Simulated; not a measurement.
# Ge4Ca2Cu4, PBE: a self-consistent calculation at fixed positions

Program: an electronic-structure code (development build), plane waves with its own PAW datasets. The cell is a known structure type with other elements put in, at an estimated volume. It was generated, and needn't be a real material.

## Input

Lengths are in Å, energies in eV and positions fractional. Keys for the starting density, mixing and convergence are left out.

```yaml
crystal:
  lattice:
    - [4.199592, 0.0, 0.0]
    - [0.0, 4.199592, 0.0]
    - [0.0, 0.0, 10.363171]
  atoms:
    - { symbol: Ge, position: [0.25, 0.25, 0.368] }
    - { symbol: Ge, position: [0.75, 0.75, 0.632] }
    - { symbol: Ca, position: [0.25, 0.25, 0.749] }
    - { symbol: Ca, position: [0.75, 0.75, 0.251] }
    - { symbol: Cu, position: [0.25, 0.25, 0.108] }
    - { symbol: Cu, position: [0.75, 0.75, 0.892] }
    - { symbol: Ge, position: [0.75, 0.25, 0.0] }
    - { symbol: Ge, position: [0.25, 0.75, 0.0] }
    - { symbol: Cu, position: [0.75, 0.25, 0.5] }
    - { symbol: Cu, position: [0.25, 0.75, 0.5] }
kpoints:
  mp_grid: { grid: [4, 4, 2], shift: [0.5, 0.5, 0.0] }
magnetization:
  spin_polarized: false
scf:
  occupations: { method: gaussian, width: 0.0118 }
  lower_state_search: "off"
hamiltonian:
  pseudopotentials: { kind: paw }
  xc: pbe
basis:
  ecutwfc: 420
```

## Result

- Free energy: -47317.3381 eV per cell, -4731.7338 eV per atom (its zero depends on the PAW datasets)
- Energy extrapolated to zero smearing: -47317.3370 eV per cell
- Valence electrons: 152
- k-points at the start of the run: 6
- Spin: not polarised

Electrons near each atom are the smooth valence density's integral over a sphere (radii in Å: Ge 1.40, Ca 1.40, Cu 1.40). The spheres may overlap, only waves up to 11 Å⁻¹ are summed, and the values aren't ionic charges.

| Atom | Electrons |
|---|---|
| Ge 1 | 13.06 |
| Ge 2 | 13.06 |
| Ca 3 | 8.34 |
| Ca 4 | 8.34 |
| Cu 5 | 18.88 |
| Cu 6 | 18.88 |
| Ge 7 | 13.19 |
| Ge 8 | 13.19 |
| Cu 9 | 18.64 |
| Cu 10 | 18.64 |

Long-wave Fourier components of the smooth valence density, as the integral over the cell of the density times exp(-iG·r), in electrons:

| h k l | d, Å | Re | Im |
|---|---|---|---|
| 0 0 1 | 10.363 | 0.41 | 0.00 |
| 0 0 2 | 5.182 | 48.1 | 0.00 |
| 0 1 1 | 3.892 | -22.9 | 0.00 |
| 0 1 -1 | 3.892 | 22.9 | 0.00 |
| 1 0 1 | 3.892 | -22.9 | 0.00 |
| 1 0 -1 | 3.892 | 22.9 | 0.00 |
| 0 0 3 | 3.454 | -7.02 | 0.00 |
| 0 1 2 | 3.263 | -9.52 | 0.00 |
| 0 1 -2 | 3.263 | 9.52 | 0.00 |
| 1 0 2 | 3.263 | -9.52 | 0.00 |
| 1 0 -2 | 3.263 | 9.52 | 0.00 |
| 1 1 0 | 2.970 | -11.0 | 0.00 |
| 1 -1 0 | 2.970 | 11.0 | 0.00 |
| 1 1 1 | 2.855 | -19.0 | 0.00 |

This state isn't known to be the ground state.
